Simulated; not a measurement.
# Pr2Ge3Zn6, PBE: a self-consistent calculation at fixed positions

Program: an electronic-structure code (development build), plane waves with its own PAW datasets. The cell is strained, with displaced atoms. It was generated, and needn't be a real material.

## Input

Lengths are in Å, energies in eV and positions fractional. Keys for the starting density, mixing and convergence are left out.

```yaml
crystal:
  lattice:
    - [7.530392, -0.069412, 0.097717]
    - [-3.825309, 6.978448, -0.149709]
    - [0.052321, -0.062353, 4.194325]
  atoms:
    - { symbol: Pr, position: [0.328954, 0.632098, 0.96747] }
    - { symbol: Pr, position: [0.679037, 0.335008, 0.960911] }
    - { symbol: Ge, position: [0.385717, 0.991564, 0.479989] }
    - { symbol: Ge, position: [0.625158, 0.635361, 0.451006] }
    - { symbol: Ge, position: [0.977896, 0.358259, 0.499582] }
    - { symbol: Zn, position: [0.727708, 0.022002, 0.441869] }
    - { symbol: Zn, position: [0.267251, 0.274836, 0.429994] }
    - { symbol: Zn, position: [0.026151, 0.724114, 0.503446] }
    - { symbol: Zn, position: [0.178528, 0.00386, 0.972172] }
    - { symbol: Zn, position: [0.791799, 0.821129, 0.946504] }
    - { symbol: Zn, position: [0.001887, 0.198498, 0.021086] }
kpoints:
  mp_grid: { grid: [3, 3, 4], shift: [0.5, 0.0, 0.5] }
magnetization:
  spin_polarized: false
scf:
  occupations: { method: fermi_dirac }
  lower_state_search: "off"
hamiltonian:
  pseudopotentials: { kind: paw }
  xc: pbe
basis:
  ecutwfc: 420
```

## Result

- Free energy: -46670.6295 eV per cell, -4242.7845 eV per atom (its zero depends on the PAW datasets)
- Energy extrapolated to zero smearing: -46670.1344 eV per cell
- Valence electrons: 140
- k-points at the start of the run: 18
- Spin: not polarised

Electrons near each atom are the smooth valence density's integral over a sphere (radii in Å: Pr 1.40, Ge 1.40, Zn 1.40). The spheres may overlap, only waves up to 11 Å⁻¹ are summed, and the values aren't ionic charges.

| Atom | Electrons |
|---|---|
| Pr 1 | 10.40 |
| Pr 2 | 10.39 |
| Ge 3 | 13.00 |
| Ge 4 | 13.02 |
| Ge 5 | 13.21 |
| Zn 6 | 11.34 |
| Zn 7 | 11.23 |
| Zn 8 | 11.18 |
| Zn 9 | 11.37 |
| Zn 10 | 11.42 |
| Zn 11 | 11.59 |

Long-wave Fourier components of the smooth valence density, as the integral over the cell of the density times exp(-iG·r), in electrons:

| h k l | d, Å | Re | Im |
|---|---|---|---|
| 0 1 0 | 6.941 | 10.3 | -3.29 |
| 1 -1 0 | 6.666 | 7.83 | 6.18 |
| 1 0 0 | 6.570 | 11.1 | 1.39 |
| 0 0 1 | 4.192 | -16.8 | -5.09 |
| 1 -2 0 | 3.973 | -13.5 | -17.5 |
| 1 1 0 | 3.912 | -8.97 | -17.0 |
| 2 -1 0 | 3.764 | -15.9 | 11.0 |
| 0 1 -1 | 3.635 | 10.4 | -0.24 |
| 1 -1 1 | 3.608 | 17.8 | -1.71 |
| 1 0 1 | 3.547 | 5.85 | 3.00 |
| 0 1 1 | 3.543 | -0.53 | -2.52 |
| 1 0 -1 | 3.521 | 7.86 | -3.43 |
| 1 -1 -1 | 3.492 | 7.72 | 4.89 |
| 0 2 0 | 3.470 | -9.32 | -1.28 |

This state isn't known to be the ground state. Spin polarisation was switched off, and a magnetic state may lie much lower.
